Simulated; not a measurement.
# Be2Cl8, a composed functional: a self-consistent calculation at fixed positions

Program: an electronic-structure code (development build), plane waves with its own PAW datasets. The cell is a known structure type with other elements put in, at an estimated volume. It was generated, and needn't be a real material.

## Input

Lengths are in Å, energies in eV and positions fractional. Keys for the starting density, mixing and convergence are left out.

```yaml
crystal:
  lattice:
    - [0.0, 5.102385, 0.0]
    - [2.538282, -2.551192, 5.123941]
    - [7.498916, 2.551192, -5.123941]
  atoms:
    - { symbol: Be, position: [0.25755, 0.75, 0.75] }
    - { symbol: Be, position: [0.74245, 0.25, 0.25] }
    - { symbol: Cl, position: [0.8758, 0.4295, 0.6879] }
    - { symbol: Cl, position: [0.1342, 0.0705, 0.8121] }
    - { symbol: Cl, position: [0.1242, 0.5705, 0.3121] }
    - { symbol: Cl, position: [0.8658, 0.9295, 0.1879] }
    - { symbol: Cl, position: [0.38, 0.6854, 0.9438] }
    - { symbol: Cl, position: [0.6384, 0.8146, 0.5562] }
    - { symbol: Cl, position: [0.62, 0.3146, 0.0562] }
    - { symbol: Cl, position: [0.3616, 0.1854, 0.4438] }
kpoints:
  mp_grid: { grid: [4, 3, 2], shift: [0.5, 0.5, 0.5] }
magnetization:
  spin_polarized: false
scf:
  occupations: { method: fermi_dirac, width: 0.0761 }
  lower_state_search: "off"
hamiltonian:
  pseudopotentials: { kind: paw }
  xc: { exchange: r2scan, correlation: pbesol }
basis:
  ecutwfc: 500
```

## Result

- Free energy: -8883.4394 eV per cell, -888.3439 eV per atom (its zero depends on the PAW datasets)
- Energy extrapolated to zero smearing: -8883.2401 eV per cell
- Valence electrons: 60
- k-points at the start of the run: 12
- Spin: not polarised

Electrons near each atom are the smooth valence density's integral over a sphere (radii in Å: Be 1.31, Cl 1.28). The spheres may overlap, only waves up to 11 Å⁻¹ are summed, and the values aren't ionic charges.

| Atom | Electrons |
|---|---|
| Be 1 | 1.54 |
| Be 2 | 1.54 |
| Cl 3 | 6.02 |
| Cl 4 | 6.02 |
| Cl 5 | 6.02 |
| Cl 6 | 6.02 |
| Cl 7 | 6.02 |
| Cl 8 | 6.02 |
| Cl 9 | 6.02 |
| Cl 10 | 6.02 |

Long-wave Fourier components of the smooth valence density, as its integral over the cell times exp(-iG·r), in electrons:

| h k l | d, Å | Re | Im |
|---|---|---|---|
| 0 1 -1 | 5.124 | -0.15 | 0.00 |
| 1 0 0 | 4.567 | -0.06 | 0.00 |
| 1 -1 1 | 4.567 | -0.06 | 0.00 |
| 0 1 1 | 4.517 | -0.74 | 0.00 |
| 0 0 2 | 4.497 | -0.76 | 0.00 |
| 1 0 1 | 4.443 | 0.90 | 0.00 |
| 1 -1 0 | 4.443 | -0.90 | 0.00 |
| 1 0 -1 | 3.782 | -2.26 | 0.00 |
| 1 -1 2 | 3.782 | 2.26 | 0.00 |
| 1 0 2 | 3.578 | -0.48 | 0.00 |
| 1 -1 -1 | 3.578 | -0.48 | 0.00 |
| 1 1 0 | 3.049 | 0.04 | 0.00 |
| 1 -2 1 | 3.049 | -0.04 | 0.00 |
| 1 1 1 | 2.939 | 26.7 | 0.00 |

This state isn't known to be the ground state.
